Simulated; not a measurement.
# N2F5H6Ga2, LDA: a self-consistent calculation at fixed positions

Program: an electronic-structure code (development build), plane waves with its own PAW datasets. The cell is a crystal's, with a point defect. It was generated, and needn't be a real material.

## Input

Lengths are in Å, energies in eV and positions fractional. Keys for the starting density, mixing and convergence are left out.

```yaml
crystal:
  lattice:
    - [-5.422259, -0.025235, 0.006942]
    - [-0.025235, -5.445652, 0.004512]
    - [0.006329, 2.718739, 4.917589]
  atoms:
    - { symbol: "N", position: [0.770128, 0.337458, 0.176298] }
    - { symbol: "N", position: [0.234673, 0.840605, 0.180186] }
    - { symbol: F, position: [0.725687, 0.958089, 0.420073] }
    - { symbol: F, position: [0.281009, 0.456244, 0.415097] }
    - { symbol: F, position: [0.503593, 0.403654, 0.813966] }
    - { symbol: F, position: [0.503039, 0.910083, 0.816623] }
    - { symbol: H, position: [0.713708, 0.545544, 0.270525] }
    - { symbol: H, position: [0.280137, 0.725617, 0.270382] }
    - { symbol: H, position: [0.284362, 0.045312, 0.271388] }
    - { symbol: H, position: [0.716309, 0.224725, 0.267303] }
    - { symbol: Ga, position: [0.74926, 0.159048, 0.80939] }
    - { symbol: Ga, position: [0.251566, 0.651103, 0.806938] }
    - { symbol: H, position: [0.935044, 0.370117, 0.237321] }
    - { symbol: H, position: [0.065961, 0.864641, 0.232306] }
    - { symbol: F, position: [0.997319, 0.886983, 0.775897] }
kpoints:
  mp_grid: { grid: [4, 4, 4], shift: [0.0, 0.5, 0.0] }
magnetization:
  spin_polarized: false
scf:
  occupations: { method: fermi_dirac, width: 0.0183 }
  lower_state_search: "off"
hamiltonian:
  pseudopotentials: { kind: paw }
  xc: lda
basis:
  ecutwfc: 420
```

## Result

- Free energy: -12228.8870 eV per cell, -815.2591 eV per atom (its zero depends on the PAW datasets)
- Energy extrapolated to zero smearing: -12228.8860 eV per cell
- Valence electrons: 77
- k-points at the start of the run: 32
- Spin: not polarised

Electrons near each atom are the smooth valence density's integral over a sphere (radii in Å: N 1.02, F 0.96, H 0.66, Ga 1.40). The spheres may overlap, only waves up to 11 Å⁻¹ are summed, and the values aren't ionic charges.

| Atom | Electrons |
|---|---|
| N 1 | 5.66 |
| N 2 | 5.66 |
| F 3 | 6.67 |
| F 4 | 6.66 |
| F 5 | 6.74 |
| F 6 | 6.73 |
| H 7 | 0.89 |
| H 8 | 0.95 |
| H 9 | 0.93 |
| H 10 | 0.93 |
| Ga 11 | 13.19 |
| Ga 12 | 12.96 |
| H 13 | 1.10 |
| H 14 | 1.09 |
| F 15 | 6.72 |

Long-wave Fourier components of the smooth valence density, as its integral over the cell times exp(-iG·r), in electrons:

| h k l | d, Å | Re | Im |
|---|---|---|---|
| 1 0 0 | 5.422 | -7.18 | 0.40 |
| 0 0 1 | 4.920 | 6.33 | 19.8 |
| 0 1 0 | 4.768 | 4.61 | 3.54 |
| 0 1 -1 | 4.761 | 4.44 | -4.14 |
| 1 0 1 | 3.648 | -1.95 | -5.28 |
| 1 0 -1 | 3.639 | -1.01 | 5.70 |
| 1 1 0 | 3.597 | 25.3 | 20.8 |
| 1 1 -1 | 3.590 | 25.3 | -20.6 |
| 1 -1 1 | 3.566 | -16.5 | -13.2 |
| 1 -1 0 | 3.564 | -16.1 | 12.8 |
| 0 1 1 | 2.812 | -2.45 | 3.99 |
| 0 1 -2 | 2.808 | -2.45 | -4.22 |
| 0 2 -1 | 2.723 | -18.7 | 0.15 |
| 2 0 0 | 2.711 | -18.6 | 0.39 |

This state isn't known to be the ground state.
